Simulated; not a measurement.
# Er2Te6, r2SCAN +U: a self-consistent calculation at fixed positions

Program: an electronic-structure code (development build), plane waves with its own PAW datasets. The cell is disordered. It was generated, and needn't be a real material.

## Input

Lengths are in Å, energies in eV and positions fractional. Keys for the starting density, mixing and convergence are left out.

```yaml
crystal:
  lattice:
    - [6.462928, 0.618613, 0.03817]
    - [-0.177581, 6.414458, -1.582691]
    - [0.41797, -0.5753, 6.480894]
  atoms:
    - { symbol: Er, position: [0.617871, 0.071706, 0.667893] }
    - { symbol: Er, position: [0.715901, 0.602674, 0.084745] }
    - { symbol: Te, position: [0.198751, 0.704051, 0.938896] }
    - { symbol: Te, position: [0.487663, 0.510172, 0.52391] }
    - { symbol: Te, position: [0.936822, 0.315702, 0.407644] }
    - { symbol: Te, position: [0.074088, 0.151775, 0.920557] }
    - { symbol: Te, position: [0.140788, 0.894386, 0.435026] }
    - { symbol: Te, position: [0.44008, 0.082046, 0.172588] }
kpoints:
  mp_grid: { grid: [3, 3, 3], shift: [0.5, 0.5, 0.5] }
magnetization:
  spin_polarized: false
scf:
  occupations: { method: methfessel_paxton, width: 0.1411 }
hamiltonian:
  pseudopotentials: { kind: paw }
  xc: r2scan
  hubbard:
    projectors: all-electron-ortho-atomic
    sites: [{ species: Er, l: f, u_eff: 5.39 }]
basis:
  ecutwfc: 500
```

## Result

- Free energy: -66163.2523 eV per cell, -8270.4065 eV per atom (its zero depends on the PAW datasets)
- Energy extrapolated to zero smearing: -66163.2532 eV per cell
- Valence electrons: 140
- k-points at the start of the run: 14
- Spin: not polarised

Electrons near each atom are the smooth valence density's integral over a sphere (radii in Å: Er 1.40, Te 1.40). The spheres may overlap, only waves up to 11 Å⁻¹ are summed, and the values aren't ionic charges.

| Atom | Electrons |
|---|---|
| Er 1 | 19.93 |
| Er 2 | 19.91 |
| Te 3 | 14.05 |
| Te 4 | 14.05 |
| Te 5 | 14.03 |
| Te 6 | 14.05 |
| Te 7 | 14.04 |
| Te 8 | 14.09 |

Eigenvalues of the Hubbard occupation matrices (for one spin):

- Er 1 4f: 0.00 0.99 1.00 1.00 1.00 1.00 1.00
- Er 2 4f: 0.00 0.99 1.00 1.00 1.00 1.00 1.00

Long-wave Fourier components of the smooth valence density, as its integral over the cell times exp(-iG·r), in electrons:

| h k l | d, Å | Re | Im |
|---|---|---|---|
| 1 0 0 | 6.455 | -6.84 | 1.19 |
| 0 1 0 | 6.225 | 9.63 | -4.96 |
| 0 0 1 | 6.141 | 0.60 | -4.40 |
| 0 1 -1 | 5.343 | -8.60 | 3.60 |
| 1 1 0 | 4.695 | 10.1 | -18.1 |
| 1 0 1 | 4.656 | 7.05 | -6.89 |
| 1 -1 0 | 4.293 | -9.10 | -12.4 |
| 1 0 -1 | 4.268 | 6.06 | 0.78 |
| 1 1 -1 | 4.118 | 4.73 | -22.5 |
| 1 -1 1 | 4.114 | -11.5 | -16.8 |
| 0 1 1 | 3.790 | -0.84 | 23.2 |
| 1 1 1 | 3.434 | -40.6 | -2.67 |
| 0 2 -1 | 3.242 | -25.7 | -39.0 |
| 2 0 0 | 3.227 | 7.72 | -29.6 |

This state isn't known to be the ground state.
